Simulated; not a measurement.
# N4Sn6K, PBE: a self-consistent calculation at fixed positions

Program: an electronic-structure code (development build), plane waves with its own PAW datasets. The cell is a known structure type with other elements put in, then strained and with its atoms displaced. It was generated, and needn't be a real material.

## Input

Lengths are in Å, energies in eV and positions fractional. Keys for the starting density, mixing and convergence are left out.

```yaml
crystal:
  lattice:
    - [7.531417, 0.007301, -0.016033]
    - [-3.759386, 6.577501, 0.002027]
    - [-0.008836, -0.003812, 4.200745]
  atoms:
    - { symbol: "N", position: [0.330067, 0.672228, 0.994193] }
    - { symbol: "N", position: [0.791915, 0.190678, 0.510974] }
    - { symbol: "N", position: [0.424015, 0.222032, 0.502126] }
    - { symbol: "N", position: [0.816941, 0.603991, 0.510107] }
    - { symbol: Sn, position: [0.181335, 0.81754, 0.470538] }
    - { symbol: Sn, position: [0.595754, 0.798182, 0.537109] }
    - { symbol: Sn, position: [0.188011, 0.372308, 0.522599] }
    - { symbol: Sn, position: [0.50531, 0.464774, 0.975358] }
    - { symbol: Sn, position: [0.935364, 0.445941, 0.068129] }
    - { symbol: Sn, position: [0.517481, 0.071372, 0.001421] }
    - { symbol: K, position: [0.018141, 0.00211, 0.026664] }
kpoints:
  mp_grid: { grid: [3, 3, 4], shift: [0.5, 0.5, 0.5] }
magnetization:
  spin_polarized: false
scf:
  occupations: { method: fermi_dirac }
  lower_state_search: "off"
hamiltonian:
  pseudopotentials: { kind: paw }
  xc: pbe
basis:
  ecutwfc: 420
```

## Result

- Free energy: -39207.0503 eV per cell, -3564.2773 eV per atom (its zero depends on the PAW datasets)
- Energy extrapolated to zero smearing: -39206.9372 eV per cell
- Valence electrons: 113
- k-points at the start of the run: 18
- Spin: not polarised

Electrons near each atom are the smooth valence density's integral over a sphere (radii in Å: N 1.02, Sn 1.40, K 1.40). The spheres may overlap, only waves up to 11 Å⁻¹ are summed, and the values aren't ionic charges.

| Atom | Electrons |
|---|---|
| N 1 | 4.48 |
| N 2 | 4.43 |
| N 3 | 4.44 |
| N 4 | 4.41 |
| Sn 5 | 12.20 |
| Sn 6 | 12.15 |
| Sn 7 | 12.24 |
| Sn 8 | 12.19 |
| Sn 9 | 12.13 |
| Sn 10 | 12.14 |
| K 11 | 7.94 |

Long-wave Fourier components of the smooth valence density, as its integral over the cell times exp(-iG·r), in electrons:

| h k l | d, Å | Re | Im |
|---|---|---|---|
| 0 1 0 | 6.581 | -7.97 | -0.17 |
| 1 0 0 | 6.542 | -9.06 | -7.19 |
| 1 -1 0 | 6.532 | -7.58 | 2.54 |
| 0 0 1 | 4.201 | -2.57 | -1.14 |
| 1 1 0 | 3.794 | -4.75 | -1.15 |
| 1 -2 0 | 3.788 | -7.43 | -4.88 |
| 2 -1 0 | 3.766 | -7.71 | -4.29 |
| 0 1 -1 | 3.544 | -3.23 | -10.8 |
| 1 0 -1 | 3.542 | -5.26 | 14.5 |
| 0 1 1 | 3.538 | -4.24 | -10.7 |
| 1 -1 -1 | 3.538 | 0.48 | -14.6 |
| 1 -1 1 | 3.529 | -8.52 | -1.93 |
| 1 0 1 | 3.527 | -6.31 | -0.88 |
| 0 2 0 | 3.291 | 5.12 | 12.3 |

This state isn't known to be the ground state.
